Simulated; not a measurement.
# Mn2, PBEsol: a self-consistent calculation at fixed positions

Program: an electronic-structure code (development build), plane waves with its own PAW datasets. The cell is a known structure type with other elements put in, at an estimated volume. It was generated, and needn't be a real material.

## Input

Lengths are in Å, energies in eV and positions fractional. Keys for the starting density, mixing and convergence are left out.

```yaml
crystal:
  lattice:
    - [2.60495346, -0.04045383, 0.02716405]
    - [-1.36553047, 2.34086004, -0.07700612]
    - [0.17310259, -0.00096177, 4.40482827]
  atoms:
    - { symbol: Mn, position: [0.31519192, 0.634870059, 0.220443766], spin: 4.01, spin_axis: [-0.34814, 0.32724, -0.87847] }
    - { symbol: Mn, position: [0.653793702, 0.344693637, 0.73770379], spin: 4.01, spin_axis: [-0.93558, -0.06231, 0.34756] }
kpoints:
  mp_grid: { grid: [8, 8, 4], shift: [0.0, 0.0, 0.0] }
magnetization:
  noncollinear: true
  spin_orbit: false
scf:
  occupations: { method: fermi_dirac, width: 0.0288 }
hamiltonian:
  pseudopotentials: { kind: paw }
  xc: pbesol
basis:
  ecutwfc: 420
```

## Result

The moments were held by a constraint that the input above leaves out: spin_locking {"lock_directions": true}.

- Free energy: -7736.4953 eV per cell, -3868.2476 eV per atom (its zero depends on the PAW datasets)
- Energy extrapolated to zero smearing: -7736.4898 eV per cell
- Valence electrons: 30
- k-points at the start of the run: 132
- Spin: spinor wavefunctions
- Total spin moment of the cell: about (-2.0, 0.4, -0.8) μB

Electrons near each atom are the smooth valence density's integral over a sphere (radii in Å: Mn 1.40). The spheres may overlap, only waves up to 11 Å⁻¹ are summed, and the values aren't ionic charges. The spin moments are the program's own, under a smooth weight round each atom that overlaps its neighbours', so an atom can show some of a neighbour's spin and they needn't add up to the total.

| Atom | Electrons | Spin moment (x, y, z), μB |
|---|---|---|
| Mn 1 | 14.60 | -0.52, 0.47, -1.26 |
| Mn 2 | 14.60 | -1.35, -0.08, 0.49 |

Long-wave Fourier components of the smooth valence density, as its integral over the cell times exp(-iG·r), in electrons:

| h k l | d, Å | Re | Im |
|---|---|---|---|
| 0 0 1 | 4.401 | 1.35 | 0.18 |
| 0 1 0 | 2.319 | -10.5 | -0.67 |
| 1 -1 0 | 2.309 | -6.69 | -0.22 |
| 1 0 0 | 2.229 | -7.96 | -0.78 |
| 0 0 2 | 2.201 | -15.6 | -4.21 |
| 1 -1 1 | 2.094 | 13.7 | 2.28 |
| 0 1 -1 | 2.075 | -12.7 | 0.85 |
| 0 1 1 | 2.030 | 11.1 | 2.21 |
| 1 0 1 | 2.012 | -13.1 | -3.05 |
| 1 -1 -1 | 1.999 | -13.9 | 1.37 |
| 1 0 -1 | 1.966 | 12.3 | -0.42 |
| 1 -1 2 | 1.640 | 5.55 | 1.69 |
| 0 1 -2 | 1.618 | 5.93 | -1.20 |
| 1 0 2 | 1.589 | 4.11 | 1.55 |
